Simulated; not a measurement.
# In2ZnTe4, PBE: a self-consistent calculation at fixed positions

Program: an electronic-structure code (development build), plane waves with its own PAW datasets. The cell is strained, with displaced atoms. It was generated, and needn't be a real material.

## Input

Lengths are in Å, energies in eV and positions fractional. Keys for the starting density, mixing and convergence are left out.

```yaml
crystal:
  lattice:
    - [0.214369, 6.281217, -0.049845]
    - [6.412179, 0.214369, 0.143258]
    - [3.170063, 3.297622, -5.944073]
  atoms:
    - { symbol: In, position: [0.465921, 0.43212, 0.029961] }
    - { symbol: In, position: [0.689161, 0.255834, 0.533969] }
    - { symbol: Zn, position: [0.942657, 0.986345, 0.04725] }
    - { symbol: Te, position: [0.341698, 0.311847, 0.764073] }
    - { symbol: Te, position: [0.620081, 0.134223, 0.289012] }
    - { symbol: Te, position: [0.912873, 0.870363, 0.740689] }
    - { symbol: Te, position: [0.078975, 0.56392, 0.323814] }
kpoints:
  mp_grid: { grid: [3, 3, 3], shift: [0.5, 0.0, 0.0] }
magnetization:
  spin_polarized: false
scf:
  occupations: { method: fermi_dirac }
  lower_state_search: "off"
hamiltonian:
  pseudopotentials: { kind: paw }
  xc: pbe
basis:
  ecutwfc: 420
```

## Result

- Free energy: -42432.9222 eV per cell, -6061.8460 eV per atom (its zero depends on the PAW datasets)
- Energy extrapolated to zero smearing: -42432.9215 eV per cell
- Valence electrons: 102
- k-points at the start of the run: 14
- Spin: not polarised

Electrons near each atom are the smooth valence density's integral over a sphere (radii in Å: In 1.40, Zn 1.40, Te 1.40). The spheres may overlap, only waves up to 11 Å⁻¹ are summed, and the values aren't ionic charges.

| Atom | Electrons |
|---|---|
| In 1 | 11.46 |
| In 2 | 12.08 |
| Zn 3 | 11.17 |
| Te 4 | 14.48 |
| Te 5 | 14.38 |
| Te 6 | 14.03 |
| Te 7 | 14.16 |

Long-wave Fourier components of the smooth valence density, as its integral over the cell times exp(-iG·r), in electrons:

| h k l | d, Å | Re | Im |
|---|---|---|---|
| 0 0 1 | 5.985 | 1.23 | -1.04 |
| 0 1 0 | 5.755 | 1.05 | -21.8 |
| 1 0 1 | 5.597 | 4.81 | -7.81 |
| 0 1 1 | 5.534 | 2.52 | 10.6 |
| 1 0 0 | 5.512 | 1.67 | 9.87 |
| 1 1 1 | 4.638 | 9.93 | -0.53 |
| 1 -1 0 | 4.332 | 9.40 | -8.62 |
| 1 1 0 | 3.703 | 13.1 | 51.8 |
| 1 1 2 | 3.630 | 21.6 | -40.7 |
| 1 -1 1 | 3.586 | 38.1 | 39.0 |
| 0 1 -1 | 3.459 | 3.80 | 0.41 |
| 1 -1 -1 | 3.437 | 25.6 | -30.5 |
| 1 0 2 | 3.395 | 1.67 | 9.07 |
| 1 0 -1 | 3.338 | -4.85 | -7.34 |

This state isn't known to be the ground state.
